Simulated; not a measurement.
# CsF3Cr, a composed functional: a self-consistent calculation at fixed positions

Program: an electronic-structure code (development build), plane waves with its own PAW datasets. The cell is a known structure type with other elements put in, at an estimated volume. It was generated, and needn't be a real material.

## Input

Lengths are in Å, energies in eV and positions fractional. Keys for the starting density, mixing and convergence are left out.

```yaml
crystal:
  lattice:
    - [4.21183836, 0.0, 0.0]
    - [0.0, 4.21183836, 0.0]
    - [0.0, 0.0, 4.21183836]
  atoms:
    - { symbol: Cs, position: [0.0, 0.0, 0.0] }
    - { symbol: F, position: [0.0, 0.5, 0.5] }
    - { symbol: F, position: [0.5, 0.0, 0.5] }
    - { symbol: F, position: [0.5, 0.5, 0.0] }
    - { symbol: Cr, position: [0.5, 0.5, 0.5], spin: 3.0 }
kpoints:
  mp_grid: { grid: [3, 3, 3], shift: [0, 0, 0] }
magnetization:
  spin_polarized: true
scf:
  occupations: { method: fermi_dirac, width: 0.0122 }
hamiltonian:
  pseudopotentials: { kind: paw }
  xc: { preset: r2scan0, exx: 0.148 }
basis:
  ecutwfc: 500
```

## Result

The hybrid ran on the mesh above. Its free energy and density were then corrected to a 4×4×4 mesh, by adding the change that an r2SCAN run showed between the two meshes.

- Free energy: -11501.8823 eV per cell, -2300.3765 eV per atom (its zero depends on the PAW datasets)
- Valence electrons: 44
- Spin: collinear
- Total spin moment of the cell: about 4.0 μB

Electrons near each atom are the smooth valence density's integral over a sphere (radii in Å: Cs 1.40, F 0.96, Cr 1.40). The spheres may overlap, only waves up to 11 Å⁻¹ are summed, and the values aren't ionic charges. The spin moments are the program's own, from other spheres that don't overlap.

| Atom | Electrons | Spin moment, μB |
|---|---|---|
| Cs 1 | 6.74 | 0.00 |
| F 2 | 6.79 | 0.06 |
| F 3 | 6.77 | 0.01 |
| F 4 | 6.79 | 0.06 |
| Cr 5 | 13.15 | 3.29 |

Long-wave Fourier components of the smooth valence density, as the integral over the cell of the density times exp(-iG·r), in electrons:

| h k l | d, Å | Re | Im |
|---|---|---|---|
| 0 0 1 | 4.212 | -12.3 | 0.00 |
| 0 1 0 | 4.212 | -12.4 | 0.00 |
| 1 0 0 | 4.212 | -12.3 | 0.00 |
| 0 1 1 | 2.978 | 6.77 | 0.00 |
| 0 1 -1 | 2.978 | 6.77 | 0.00 |
| 1 0 1 | 2.978 | 6.66 | 0.00 |
| 1 0 -1 | 2.978 | 6.66 | 0.00 |
| 1 1 0 | 2.978 | 6.77 | 0.00 |
| 1 -1 0 | 2.978 | 6.77 | 0.00 |
| 1 1 1 | 2.432 | 8.09 | 0.00 |
| 1 1 -1 | 2.432 | 8.09 | 0.00 |
| 1 -1 1 | 2.432 | 8.09 | 0.00 |
| 1 -1 -1 | 2.432 | 8.09 | 0.00 |
| 0 0 2 | 2.106 | 20.7 | 0.00 |

This state isn't known to be the ground state. The atoms' spin moments are those before the correction to the finer mesh. A hybrid can settle in a wrong state on a partly filled d or f shell, so these values are doubtful.
